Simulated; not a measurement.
# Br4AuCa2, a composed functional: a self-consistent calculation at fixed positions

Program: an electronic-structure code (development build), plane waves with its own PAW datasets. The cell is a known structure type with other elements put in, then strained and with its atoms displaced. It was generated, and needn't be a real material.

## Input

Lengths are in Å, energies in eV and positions fractional. Keys for the starting density, mixing and convergence are left out.

```yaml
crystal:
  lattice:
    - [6.967694, -0.019992, -0.008354]
    - [-0.019992, 6.96178, -0.014752]
    - [-0.004859, -0.008579, 4.058936]
  atoms:
    - { symbol: Br, position: [0.279441, 0.271119, 0.978718] }
    - { symbol: Br, position: [0.786368, 0.244114, 0.938687] }
    - { symbol: Br, position: [0.74484, 0.768635, 0.997093] }
    - { symbol: Br, position: [0.239739, 0.734323, 0.982014] }
    - { symbol: Au, position: [0.962884, 0.996349, 0.049479] }
    - { symbol: Ca, position: [0.520744, 0.023486, 0.532297] }
    - { symbol: Ca, position: [0.947569, 0.510125, 0.463006] }
kpoints:
  mp_grid: { grid: [3, 3, 5], shift: [0.0, 0.0, 0.5] }
magnetization:
  spin_polarized: false
scf:
  occupations: { method: fermi_dirac }
  lower_state_search: "off"
hamiltonian:
  pseudopotentials: { kind: paw }
  xc:
    exchange: { pbe: { weight: 1.0, kappa: 0.984, mu: 0.1408 } }
    correlation: pbe
basis:
  ecutwfc: 420
```

## Result

- Free energy: -27583.1518 eV per cell, -3940.4503 eV per atom (its zero depends on the PAW datasets)
- Energy extrapolated to zero smearing: -27583.1171 eV per cell
- Valence electrons: 67
- k-points at the start of the run: 23
- Spin: not polarised

Electrons near each atom are the smooth valence density's integral over a sphere (radii in Å: Br 1.40, Au 1.40, Ca 1.40). The spheres may overlap, only waves up to 11 Å⁻¹ are summed, and the values aren't ionic charges.

| Atom | Electrons |
|---|---|
| Br 1 | 6.08 |
| Br 2 | 6.54 |
| Br 3 | 6.48 |
| Br 4 | 6.09 |
| Au 5 | 18.34 |
| Ca 6 | 8.33 |
| Ca 7 | 8.34 |

Long-wave Fourier components of the smooth valence density, as its integral over the cell times exp(-iG·r), in electrons:

| h k l | d, Å | Re | Im |
|---|---|---|---|
| 1 0 0 | 6.968 | 16.8 | 7.66 |
| 0 1 0 | 6.962 | 16.6 | -0.36 |
| 1 -1 0 | 4.939 | 1.09 | 2.18 |
| 1 1 0 | 4.911 | 0.84 | 5.93 |
| 0 0 1 | 4.059 | 17.4 | -1.78 |
| 0 1 -1 | 3.513 | 10.4 | 2.46 |
| 1 0 -1 | 3.511 | 11.9 | 6.17 |
| 1 0 1 | 3.503 | 13.4 | -6.51 |
| 0 1 1 | 3.500 | 14.0 | -0.34 |
| 2 0 0 | 3.484 | 8.86 | 10.4 |
| 0 2 0 | 3.481 | 11.1 | -1.24 |
| 1 -1 1 | 3.138 | 22.3 | 1.14 |
| 1 1 -1 | 3.136 | 21.4 | 6.43 |
| 1 -1 -1 | 3.134 | 22.3 | 10.4 |

This state isn't known to be the ground state.
